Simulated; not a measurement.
# Pt4Zn2Cd2Rh2P2S2, r2SCAN: a self-consistent calculation at fixed positions

Program: an electronic-structure code (development build), plane waves with its own PAW datasets. The cell is a stack of two films. It was generated, and needn't be a real material.

## Input

Lengths are in Å, energies in eV and positions fractional. Keys for the starting density, mixing and convergence are left out.

```yaml
crystal:
  lattice:
    - [3.185319, -0.001608, 0.000193]
    - [0.853039, 6.827938, 0.012639]
    - [0.000631, 0.01909, 10.357084]
  atoms:
    - { symbol: Pt, position: [0.300265, 0.782686, 0.075273] }
    - { symbol: Pt, position: [0.255371, 0.802286, 0.353939] }
    - { symbol: Pt, position: [0.277002, 0.335896, 0.073192] }
    - { symbol: Pt, position: [0.235784, 0.338953, 0.333227] }
    - { symbol: Zn, position: [0.720269, 0.572208, 0.216953] }
    - { symbol: Zn, position: [0.769999, 0.550702, 0.486131] }
    - { symbol: Cd, position: [0.711887, 0.074804, 0.208855] }
    - { symbol: Cd, position: [0.717903, 0.069236, 0.503624] }
    - { symbol: Rh, position: [0.571246, 0.535648, 0.844947] }
    - { symbol: Rh, position: [0.821153, 0.095372, 0.715875] }
    - { symbol: P, position: [0.125988, 0.39923, 0.682981] }
    - { symbol: P, position: [0.275639, 0.246518, 0.889202] }
    - { symbol: S, position: [0.423148, 0.834824, 0.678317] }
    - { symbol: S, position: [0.929954, 0.817456, 0.908423] }
kpoints:
  mp_grid: { grid: [6, 3, 2], shift: [0.5, 0.5, 0.5] }
magnetization:
  spin_polarized: false
scf:
  occupations: { method: fermi_dirac }
  lower_state_search: "off"
hamiltonian:
  pseudopotentials: { kind: paw }
  xc: r2scan
basis:
  ecutwfc: 500
```

## Result

- Free energy: -89494.9904 eV per cell, -6392.4993 eV per atom (its zero depends on the PAW datasets)
- Energy extrapolated to zero smearing: -89494.8802 eV per cell
- Valence electrons: 192
- k-points at the start of the run: 18
- Spin: not polarised

Electrons near each atom are the smooth valence density's integral over a sphere (radii in Å: Pt 1.40, Zn 1.40, Cd 1.40, Rh 1.40, P 1.39, S 1.32). The spheres may overlap, only waves up to 11 Å⁻¹ are summed, and the values aren't ionic charges.

| Atom | Electrons |
|---|---|
| Pt 1 | 17.29 |
| Pt 2 | 17.00 |
| Pt 3 | 17.40 |
| Pt 4 | 17.15 |
| Zn 5 | 11.77 |
| Zn 6 | 11.27 |
| Cd 7 | 18.96 |
| Cd 8 | 19.07 |
| Rh 9 | 16.37 |
| Rh 10 | 16.64 |
| P 11 | 4.66 |
| P 12 | 5.44 |
| S 13 | 5.35 |
| S 14 | 5.65 |

Long-wave Fourier components of the smooth valence density, as its integral over the cell times exp(-iG·r), in electrons:

| h k l | d, Å | Re | Im |
|---|---|---|---|
| 0 0 1 | 10.357 | -2.19 | -30.0 |
| 0 1 0 | 6.828 | 3.30 | -6.89 |
| 0 1 1 | 5.710 | -13.5 | 6.94 |
| 0 1 -1 | 5.691 | -18.3 | 4.49 |
| 0 0 2 | 5.178 | -11.7 | 0.48 |
| 0 1 2 | 4.133 | -11.8 | -11.8 |
| 0 1 -2 | 4.119 | 5.17 | 26.6 |
| 0 0 3 | 3.452 | -11.8 | -15.5 |
| 0 2 0 | 3.414 | 8.83 | -10.5 |
| 0 2 1 | 3.246 | -4.38 | 29.6 |
| 0 2 -1 | 3.239 | -29.6 | -0.08 |
| 1 0 0 | 3.161 | -15.6 | 10.9 |
| 0 1 3 | 3.086 | 5.43 | 0.29 |
| 0 1 -3 | 3.076 | 1.82 | 1.86 |

This state isn't known to be the ground state.
